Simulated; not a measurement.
# Pt4Zr4Ge4, a composed functional: a self-consistent calculation at fixed positions

Program: an electronic-structure code (development build), plane waves with its own PAW datasets. The cell matches entry 8103046 of the Crystallography Open Database, at 1.025 times its volume per atom.

## Input

Lengths are in Å, energies in eV and positions fractional. Keys for the starting density, mixing and convergence are left out.

```yaml
crystal:
  lattice:
    - [6.713182, 0.0, 0.0]
    - [0.0, 4.008086, 0.0]
    - [0.0, 0.0, 7.72821]
  atoms:
    - { symbol: Pt, position: [0.14473, 0.25, 0.06331] }
    - { symbol: Pt, position: [0.35527, 0.75, 0.56331] }
    - { symbol: Pt, position: [0.64473, 0.25, 0.43669] }
    - { symbol: Pt, position: [0.85527, 0.75, 0.93669] }
    - { symbol: Zr, position: [0.02709, 0.25, 0.68275] }
    - { symbol: Zr, position: [0.47291, 0.75, 0.18275] }
    - { symbol: Zr, position: [0.52709, 0.25, 0.81725] }
    - { symbol: Zr, position: [0.97291, 0.75, 0.31725] }
    - { symbol: Ge, position: [0.25502, 0.25, 0.3786] }
    - { symbol: Ge, position: [0.24498, 0.75, 0.8786] }
    - { symbol: Ge, position: [0.75502, 0.25, 0.1214] }
    - { symbol: Ge, position: [0.74498, 0.75, 0.6214] }
kpoints:
  mp_grid: { grid: [3, 5, 3], shift: [0.5, 0.0, 0.5] }
magnetization:
  spin_polarized: false
scf:
  occupations: { method: fermi_dirac, width: 0.0518 }
  lower_state_search: "off"
hamiltonian:
  pseudopotentials: { kind: paw }
  xc: { exchange: r2scan, correlation: pbe }
basis:
  ecutwfc: 500
```

## Result

- Free energy: -84139.5287 eV per cell, -7011.6274 eV per atom (its zero depends on the PAW datasets)
- Energy extrapolated to zero smearing: -84139.5235 eV per cell
- Valence electrons: 176
- k-points at the start of the run: 12
- Spin: not polarised

Electrons near each atom are the smooth valence density's integral over a sphere (radii in Å: Pt 1.40, Zr 1.40, Ge 1.40). The spheres may overlap, only waves up to 11 Å⁻¹ are summed, and the values aren't ionic charges.

| Atom | Electrons |
|---|---|
| Pt 1 | 17.21 |
| Pt 2 | 17.21 |
| Pt 3 | 17.21 |
| Pt 4 | 17.21 |
| Zr 5 | 9.92 |
| Zr 6 | 9.92 |
| Zr 7 | 9.92 |
| Zr 8 | 9.92 |
| Ge 9 | 13.44 |
| Ge 10 | 13.44 |
| Ge 11 | 13.44 |
| Ge 12 | 13.44 |

Long-wave Fourier components of the smooth valence density, as its integral over the cell times exp(-iG·r), in electrons:

| h k l | d, Å | Re | Im |
|---|---|---|---|
| 1 0 1 | 5.068 | 20.2 | 0.00 |
| 1 0 -1 | 5.068 | 20.2 | 0.00 |
| 0 0 2 | 3.864 | 18.9 | 0.00 |
| 0 1 1 | 3.558 | -23.1 | 0.00 |
| 0 1 -1 | 3.558 | 23.1 | 0.00 |
| 2 0 0 | 3.357 | -27.9 | 0.00 |
| 1 0 2 | 3.349 | 10.8 | 0.00 |
| 1 0 -2 | 3.349 | -10.8 | 0.00 |
| 1 1 1 | 3.144 | -2.61 | 0.00 |
| 1 1 -1 | 3.144 | -2.61 | 0.00 |
| 1 -1 1 | 3.144 | 2.61 | 0.00 |
| 1 -1 -1 | 3.144 | 2.61 | 0.00 |
| 2 0 1 | 3.079 | -7.76 | 0.00 |
| 2 0 -1 | 3.079 | 7.76 | 0.00 |

This state isn't known to be the ground state.
